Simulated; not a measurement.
# Sn2Te4Zn2, PBEsol: a self-consistent calculation at fixed positions

Program: an electronic-structure code (development build), plane waves with its own PAW datasets. The cell is a known structure type with other elements put in, at an estimated volume. It was generated, and needn't be a real material.

## Input

Lengths are in Å, energies in eV and positions fractional. Keys for the starting density, mixing and convergence are left out.

```yaml
crystal:
  lattice:
    - [0.0, 0.0, 6.794502]
    - [4.171221, -4.171221, 3.397251]
    - [4.171221, 4.171221, -3.397251]
  atoms:
    - { symbol: Sn, position: [0.75, 0.5, 0.5] }
    - { symbol: Sn, position: [0.25, 0.5, 0.5] }
    - { symbol: Te, position: [0.67, 0.5, 0.84] }
    - { symbol: Te, position: [0.17, 0.16, 0.5] }
    - { symbol: Te, position: [0.33, 0.5, 0.16] }
    - { symbol: Te, position: [0.83, 0.84, 0.5] }
    - { symbol: Zn, position: [0.25, 0.0, 0.0] }
    - { symbol: Zn, position: [0.75, 0.0, 0.0] }
kpoints:
  mp_grid: { grid: [4, 3, 3], shift: [0.5, 0.5, 0.5] }
magnetization:
  spin_polarized: false
scf:
  occupations: { method: fermi_dirac, width: 0.0142 }
  lower_state_search: "off"
hamiltonian:
  pseudopotentials: { kind: paw }
  xc: pbesol
basis:
  ecutwfc: 420
```

## Result

- Free energy: -46064.8765 eV per cell, -5758.1096 eV per atom (its zero depends on the PAW datasets)
- Energy extrapolated to zero smearing: -46064.8752 eV per cell
- Valence electrons: 116
- k-points at the start of the run: 12
- Spin: not polarised

Electrons near each atom are the smooth valence density's integral over a sphere (radii in Å: Sn 1.40, Te 1.40, Zn 1.40). The spheres may overlap, only waves up to 11 Å⁻¹ are summed, and the values aren't ionic charges.

| Atom | Electrons |
|---|---|
| Sn 1 | 12.52 |
| Sn 2 | 12.52 |
| Te 3 | 14.18 |
| Te 4 | 14.18 |
| Te 5 | 14.18 |
| Te 6 | 14.18 |
| Zn 7 | 10.83 |
| Zn 8 | 10.83 |

Long-wave Fourier components of the smooth valence density, as its integral over the cell times exp(-iG·r), in electrons:

| h k l | d, Å | Re | Im |
|---|---|---|---|
| 0 0 1 | 5.899 | -14.6 | 0.00 |
| 0 1 0 | 5.899 | -14.6 | 0.00 |
| 0 1 1 | 4.171 | 14.7 | 0.00 |
| 0 1 -1 | 4.171 | 14.7 | 0.00 |
| 2 1 -1 | 3.397 | 5.94 | 0.00 |
| 1 0 1 | 3.270 | -29.9 | 0.00 |
| 1 0 -2 | 3.270 | 29.9 | 0.00 |
| 1 1 1 | 3.270 | 29.9 | 0.00 |
| 1 1 -2 | 3.270 | -29.9 | 0.00 |
| 1 2 0 | 3.270 | -29.9 | 0.00 |
| 1 2 -1 | 3.270 | 29.9 | 0.00 |
| 1 -1 0 | 3.270 | 29.9 | 0.00 |
| 1 -1 -1 | 3.270 | -29.9 | 0.00 |
| 0 0 2 | 2.950 | 43.0 | 0.00 |

This state isn't known to be the ground state.
